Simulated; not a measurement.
# Ga2Se4In2, a composed functional: a self-consistent calculation at fixed positions

Program: an electronic-structure code (development build), plane waves with its own PAW datasets. The cell is a crystal's, with a point defect. It was generated, and needn't be a real material.

## Input

Lengths are in Å, energies in eV and positions fractional. Keys for the starting density, mixing and convergence are left out.

```yaml
crystal:
  lattice:
    - [5.861418, 3.387714, -0.022487]
    - [-1.941911, 3.367112, -0.012654]
    - [1.945186, 1.098646, 6.837884]
  atoms:
    - { symbol: Ga, position: [0.972918, 0.484619, 0.480211] }
    - { symbol: Ga, position: [0.508415, 0.950284, 0.477822] }
    - { symbol: Se, position: [0.268816, 0.525078, 0.774274] }
    - { symbol: In, position: [0.759079, 0.993285, 0.808945] }
    - { symbol: Se, position: [0.253445, 0.972618, 0.199579] }
    - { symbol: Se, position: [0.78758, 0.470741, 0.213753] }
    - { symbol: Se, position: [0.050465, 0.012587, 0.986273] }
    - { symbol: In, position: [0.486275, 0.453831, 0.983489] }
kpoints:
  mp_grid: { grid: [3, 5, 3], shift: [0.5, 0.0, 0.5] }
magnetization:
  spin_polarized: false
scf:
  occupations: { method: fermi_dirac }
  lower_state_search: "off"
hamiltonian:
  pseudopotentials: { kind: paw }
  xc: { exchange: { pbe: 0.41, rpbe: 0.59 }, correlation: lyp }
basis:
  ecutwfc: 420
```

## Result

- Free energy: -40659.1414 eV per cell, -5082.3927 eV per atom (its zero depends on the PAW datasets)
- Energy extrapolated to zero smearing: -40659.0674 eV per cell
- Valence electrons: 116
- k-points at the start of the run: 23
- Spin: not polarised

Electrons near each atom are the smooth valence density's integral over a sphere (radii in Å: Ga 1.40, Se 1.40, In 1.40). The spheres may overlap, only waves up to 11 Å⁻¹ are summed, and the values aren't ionic charges.

| Atom | Electrons |
|---|---|
| Ga 1 | 11.75 |
| Ga 2 | 11.66 |
| Se 3 | 15.12 |
| In 4 | 11.60 |
| Se 5 | 15.16 |
| Se 6 | 14.99 |
| Se 7 | 15.12 |
| In 8 | 11.75 |

Long-wave Fourier components of the smooth valence density, as its integral over the cell times exp(-iG·r), in electrons:

| h k l | d, Å | Re | Im |
|---|---|---|---|
| 0 0 1 | 6.845 | 16.6 | -3.74 |
| 1 0 0 | 6.442 | 4.39 | -6.36 |
| 1 0 1 | 5.635 | 7.83 | -11.1 |
| 1 0 -1 | 4.104 | -1.17 | -3.31 |
| 0 1 0 | 3.887 | 0.04 | 0.76 |
| 1 0 2 | 3.501 | -2.49 | 0.60 |
| 0 0 2 | 3.423 | 0.85 | 5.85 |
| 0 1 -1 | 3.389 | 7.98 | -1.35 |
| 0 1 1 | 3.371 | 4.58 | -8.10 |
| 2 0 1 | 3.336 | -8.83 | -3.94 |
| 1 1 0 | 3.332 | 4.26 | -10.1 |
| 1 -1 0 | 3.324 | -5.82 | -3.91 |
| 2 0 0 | 3.221 | -5.32 | 6.07 |
| 1 -1 1 | 3.204 | -3.41 | 2.92 |

This state isn't known to be the ground state.
